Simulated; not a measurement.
# Pd3S8As2, r2SCAN: a self-consistent calculation at fixed positions

Program: an electronic-structure code (development build), plane waves with its own PAW datasets. The cell is a known structure type with other elements put in, at an estimated volume. It was generated, and needn't be a real material.

## Input

Lengths are in Å, energies in eV and positions fractional. Keys for the starting density, mixing and convergence are left out.

```yaml
crystal:
  lattice:
    - [6.986528, 0.0, 0.0]
    - [-3.493264, 6.050511, 0.0]
    - [0.0, 0.0, 7.398402]
  atoms:
    - { symbol: Pd, position: [0.5, 0.0, 0.0] }
    - { symbol: Pd, position: [0.0, 0.5, 0.0] }
    - { symbol: Pd, position: [0.5, 0.5, 0.0] }
    - { symbol: S, position: [0.174, 0.826, 0.177] }
    - { symbol: S, position: [0.174, 0.348, 0.177] }
    - { symbol: S, position: [0.652, 0.826, 0.177] }
    - { symbol: S, position: [0.826, 0.174, 0.823] }
    - { symbol: S, position: [0.348, 0.174, 0.823] }
    - { symbol: S, position: [0.826, 0.652, 0.823] }
    - { symbol: As, position: [0.3333, 0.6667, 0.3] }
    - { symbol: As, position: [0.6667, 0.3333, 0.7] }
    - { symbol: S, position: [0.3333, 0.6667, 0.58] }
    - { symbol: S, position: [0.6667, 0.3333, 0.42] }
kpoints:
  mp_grid: { grid: [3, 3, 3], shift: [0.0, 0.0, 0.5] }
magnetization:
  spin_polarized: false
scf:
  occupations: { method: fermi_dirac }
  lower_state_search: "off"
hamiltonian:
  pseudopotentials: { kind: paw }
  xc: r2scan
basis:
  ecutwfc: 500
```

## Result

- Free energy: -37934.6787 eV per cell, -2918.0522 eV per atom (its zero depends on the PAW datasets)
- Energy extrapolated to zero smearing: -37934.6780 eV per cell
- Valence electrons: 132
- k-points at the start of the run: 10
- Spin: not polarised

Electrons near each atom are the smooth valence density's integral over a sphere (radii in Å: Pd 1.40, S 1.32, As 1.40). The spheres may overlap, only waves up to 11 Å⁻¹ are summed, and the values aren't ionic charges.

| Atom | Electrons |
|---|---|
| Pd 1 | 17.46 |
| Pd 2 | 17.46 |
| Pd 3 | 17.46 |
| S 4 | 5.50 |
| S 5 | 5.50 |
| S 6 | 5.50 |
| S 7 | 5.50 |
| S 8 | 5.50 |
| S 9 | 5.50 |
| As 10 | 14.95 |
| As 11 | 14.95 |
| S 12 | 5.36 |
| S 13 | 5.36 |

Long-wave Fourier components of the smooth valence density, as its integral over the cell times exp(-iG·r), in electrons:

| h k l | d, Å | Re | Im |
|---|---|---|---|
| 0 0 1 | 7.398 | 45.6 | 0.00 |
| 1 0 0 | 6.051 | -30.9 | 0.00 |
| 0 1 0 | 6.051 | -30.9 | 0.00 |
| 1 -1 0 | 6.051 | -30.9 | 0.00 |
| 1 0 1 | 4.684 | -29.9 | 0.00 |
| 1 0 -1 | 4.684 | 17.7 | 0.00 |
| 0 1 1 | 4.684 | 17.7 | 0.00 |
| 0 1 -1 | 4.684 | -29.9 | 0.00 |
| 1 -1 1 | 4.684 | 17.7 | 0.00 |
| 1 -1 -1 | 4.684 | -29.9 | 0.00 |
| 0 0 2 | 3.699 | 13.6 | 0.00 |
| 1 1 0 | 3.493 | 8.89 | 0.00 |
| 2 -1 0 | 3.493 | 8.89 | 0.00 |
| 1 -2 0 | 3.493 | 8.89 | 0.00 |

This state isn't known to be the ground state.
